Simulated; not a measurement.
# V2Cl4, PBE with spin-orbit coupling: a self-consistent calculation at fixed positions

Program: an electronic-structure code (development build), plane waves with its own PAW datasets. The cell matches entry 1528165 of the Crystallography Open Database, at 0.989 times its volume per atom.

## Input

Lengths are in Å, energies in eV and positions fractional. Keys for the starting density, mixing and convergence are left out.

```yaml
crystal:
  lattice:
    - [1.793615, 3.10663, 0.0]
    - [-3.58723, 6.21326, 0.0]
    - [0.0, 0.0, 5.809318]
  atoms:
    - { symbol: V, position: [0.0, 0.0, 0.0], spin: 2, spin_axis: [0.0, 0.0, 1.0] }
    - { symbol: V, position: [0.0, 0.5, 0.0], spin: -2, spin_axis: [0.0, 0.0, 1.0] }
    - { symbol: Cl, position: [0.3333, 0.1667, 0.25] }
    - { symbol: Cl, position: [0.3333, 0.6667, 0.25] }
    - { symbol: Cl, position: [0.6667, 0.3333, 0.75] }
    - { symbol: Cl, position: [0.6667, 0.8333, 0.75] }
kpoints:
  mp_grid: { grid: [6, 3, 3], shift: [0.0, 0.5, 0.5] }
magnetization:
  noncollinear: true
  spin_orbit: true
scf:
  occupations: { method: fermi_dirac }
hamiltonian:
  pseudopotentials: { kind: paw_fr }
  xc: pbe
basis:
  ecutwfc: 420
```

## Result

- Free energy: -10149.9485 eV per cell, -1691.6581 eV per atom (its zero depends on the PAW datasets)
- Energy extrapolated to zero smearing: -10149.9473 eV per cell
- Valence electrons: 54
- k-points at the start of the run: 20
- Spin: spinor wavefunctions
- Total spin moment of the cell: about (0.0, 0.0, 0.0) μB

Electrons near each atom are the smooth valence density's integral over a sphere (radii in Å: V 1.40, Cl 1.28). The spheres may overlap, only waves up to 11 Å⁻¹ are summed, and the values aren't ionic charges. The spin moments are the program's own, under a smooth weight round each atom that overlaps its neighbours', so an atom can show some of a neighbour's spin and they needn't add up to the total.

| Atom | Electrons | Spin moment (x, y, z), μB |
|---|---|---|
| V 1 | 11.91 | 0.00, 0.00, 2.31 |
| V 2 | 11.91 | 0.00, 0.00, -2.31 |
| Cl 3 | 6.25 | 0.00, 0.00, 0.02 |
| Cl 4 | 6.25 | 0.00, 0.00, -0.02 |
| Cl 5 | 6.25 | 0.00, 0.00, -0.02 |
| Cl 6 | 6.25 | 0.00, 0.00, 0.02 |

Long-wave Fourier components of the smooth valence density, as its integral over the cell times exp(-iG·r), in electrons:

| h k l | d, Å | Re | Im |
|---|---|---|---|
| 0 0 1 | 5.809 | 22.4 | 0.00 |
| 0 2 0 | 3.107 | 9.77 | 0.00 |
| 1 0 0 | 3.107 | 9.76 | 0.00 |
| 1 2 0 | 3.107 | 9.76 | 0.00 |
| 0 0 2 | 2.905 | 3.06 | 0.00 |
| 0 2 1 | 2.740 | 5.09 | 0.00 |
| 0 2 -1 | 2.740 | 26.1 | 0.00 |
| 1 0 1 | 2.740 | 5.06 | 0.00 |
| 1 0 -1 | 2.740 | 26.1 | 0.00 |
| 1 2 1 | 2.740 | 26.1 | 0.00 |
| 1 2 -1 | 2.740 | 5.06 | 0.00 |
| 0 2 2 | 2.122 | 15.7 | 0.00 |
| 0 2 -2 | 2.122 | 15.9 | 0.00 |
| 1 0 2 | 2.122 | 15.7 | 0.00 |

This state isn't known to be the ground state.
